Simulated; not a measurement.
# In2Na2, a composed functional: a self-consistent calculation at fixed positions

Program: an electronic-structure code (development build), plane waves with its own PAW datasets. The cell is disordered. It was generated, and needn't be a real material.

## Input

Lengths are in Å, energies in eV and positions fractional. Keys for the starting density, mixing and convergence are left out.

```yaml
crystal:
  lattice:
    - [4.486901, 1.009693, -2.481902]
    - [0.131677, 5.235374, 0.287389]
    - [0.549962, -0.501253, 4.038089]
  atoms:
    - { symbol: In, position: [0.407784, 0.079289, 0.943086] }
    - { symbol: In, position: [0.887512, 0.902762, 0.700294] }
    - { symbol: Na, position: [0.927416, 0.309294, 0.253081] }
    - { symbol: Na, position: [0.367523, 0.673, 0.39017] }
kpoints:
  mp_grid: { grid: [4, 4, 5], shift: [0.5, 0.0, 0.5] }
magnetization:
  spin_polarized: false
scf:
  occupations: { method: fermi_dirac, width: 0.0611 }
  lower_state_search: "off"
hamiltonian:
  pseudopotentials: { kind: paw }
  xc: { exchange: { rpbe: 0.47, b88: 0.53 }, correlation: pbe }
basis:
  ecutwfc: 420
```

## Result

- Free energy: -14201.3453 eV per cell, -3550.3363 eV per atom (its zero depends on the PAW datasets)
- Energy extrapolated to zero smearing: -14201.3338 eV per cell
- Valence electrons: 44
- k-points at the start of the run: 40
- Spin: not polarised

Electrons near each atom are the smooth valence density's integral over a sphere (radii in Å: In 1.40, Na 1.40). The spheres may overlap, only waves up to 11 Å⁻¹ are summed, and the values aren't ionic charges.

| Atom | Electrons |
|---|---|
| In 1 | 11.50 |
| In 2 | 11.50 |
| Na 3 | 8.35 |
| Na 4 | 8.36 |

Long-wave Fourier components of the smooth valence density, as its integral over the cell times exp(-iG·r), in electrons:

| h k l | d, Å | Re | Im |
|---|---|---|---|
| 0 1 0 | 5.151 | 11.4 | 0.65 |
| 1 0 0 | 4.766 | 0.94 | -1.24 |
| 1 1 0 | 3.856 | 0.80 | -0.94 |
| 1 0 -1 | 3.722 | -1.48 | -2.84 |
| 1 1 -1 | 3.226 | 1.86 | 4.15 |
| 1 -1 0 | 3.225 | -3.16 | 4.71 |
| 0 1 1 | 3.071 | 1.44 | 3.47 |
| 0 1 -1 | 3.051 | 12.2 | -21.9 |
| 1 -1 -1 | 2.844 | -13.4 | -22.7 |
| 0 2 0 | 2.575 | -2.39 | -0.26 |
| 1 0 1 | 2.549 | -6.27 | -1.22 |
| 2 0 -1 | 2.474 | 1.43 | 0.22 |
| 1 2 0 | 2.455 | -14.9 | 15.8 |
| 2 1 -1 | 2.406 | 22.6 | 5.13 |

This state isn't known to be the ground state.
